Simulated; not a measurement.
# Li2Rh2Sn8, LDA with spin-orbit coupling: a self-consistent calculation at fixed positions

Program: an electronic-structure code (development build), plane waves with its own PAW datasets. The cell is strained, with displaced atoms. It was generated, and needn't be a real material.

## Input

Lengths are in Å, energies in eV and positions fractional. Keys for the starting density, mixing and convergence are left out.

```yaml
crystal:
  lattice:
    - [-0.11213, 6.730935, -0.002724]
    - [6.490274, -0.11213, -0.017676]
    - [3.204318, 3.311752, -5.636207]
  atoms:
    - { symbol: Li, position: [0.981832, 0.948346, 0.043214] }
    - { symbol: Li, position: [0.504853, 0.467263, 0.008432] }
    - { symbol: Rh, position: [0.243083, 0.251302, 0.509486] }
    - { symbol: Rh, position: [0.791845, 0.760116, 0.509684] }
    - { symbol: Sn, position: [0.692663, 0.511086, 0.266814] }
    - { symbol: Sn, position: [0.529912, 0.030591, 0.296578] }
    - { symbol: Sn, position: [0.033705, 0.209222, 0.249964] }
    - { symbol: Sn, position: [0.213923, 0.699325, 0.246035] }
    - { symbol: Sn, position: [0.858491, 0.332052, 0.711025] }
    - { symbol: Sn, position: [0.954548, 0.827484, 0.755245] }
    - { symbol: Sn, position: [0.428488, 0.933736, 0.767613] }
    - { symbol: Sn, position: [0.272088, 0.447507, 0.780984] }
kpoints:
  mp_grid: { grid: [3, 3, 3], shift: [0.5, 0.0, 0.5] }
magnetization:
  noncollinear: true
  spin_orbit: true
scf:
  occupations: { method: fermi_dirac, width: 0.0275 }
hamiltonian:
  pseudopotentials: { kind: paw_fr }
  xc: lda
basis:
  ecutwfc: 420
```

## Result

- Free energy: -60019.5281 eV per cell, -5001.6273 eV per atom (its zero depends on the PAW datasets)
- Energy extrapolated to zero smearing: -60019.5225 eV per cell
- Valence electrons: 152
- k-points at the start of the run: 14
- Spin: spinor wavefunctions, with every site's spin moment under 0.01 μB

Electrons near each atom are the smooth valence density's integral over a sphere (radii in Å: Li 1.40, Rh 1.40, Sn 1.40). The spheres may overlap, only waves up to 11 Å⁻¹ are summed, and the values aren't ionic charges.

| Atom | Electrons |
|---|---|
| Li 1 | 3.05 |
| Li 2 | 2.94 |
| Rh 3 | 16.46 |
| Rh 4 | 16.32 |
| Sn 5 | 12.30 |
| Sn 6 | 12.27 |
| Sn 7 | 12.41 |
| Sn 8 | 12.38 |
| Sn 9 | 12.37 |
| Sn 10 | 12.39 |
| Sn 11 | 12.33 |
| Sn 12 | 12.33 |

Long-wave Fourier components of the smooth valence density, as its integral over the cell times exp(-iG·r), in electrons:

| h k l | d, Å | Re | Im |
|---|---|---|---|
| 1 0 1 | 5.777 | -0.15 | 0.95 |
| 1 0 0 | 5.772 | 9.44 | -5.14 |
| 0 1 1 | 5.633 | -5.33 | 4.17 |
| 0 0 1 | 5.626 | -27.9 | 0.87 |
| 0 1 0 | 5.607 | -0.80 | -0.25 |
| 1 -1 0 | 4.751 | 10.8 | 1.04 |
| 1 1 1 | 4.593 | 17.3 | -7.06 |
| 1 -1 -1 | 3.636 | -14.1 | -0.64 |
| 1 -1 1 | 3.624 | -18.1 | 6.27 |
| 1 1 2 | 3.566 | -26.6 | 5.54 |
| 1 1 0 | 3.550 | -19.9 | -2.66 |
| 2 0 1 | 3.364 | -15.9 | -4.33 |
| 1 0 2 | 3.277 | 2.67 | -6.85 |
| 1 0 -1 | 3.275 | -5.52 | -9.78 |

This state isn't known to be the ground state.
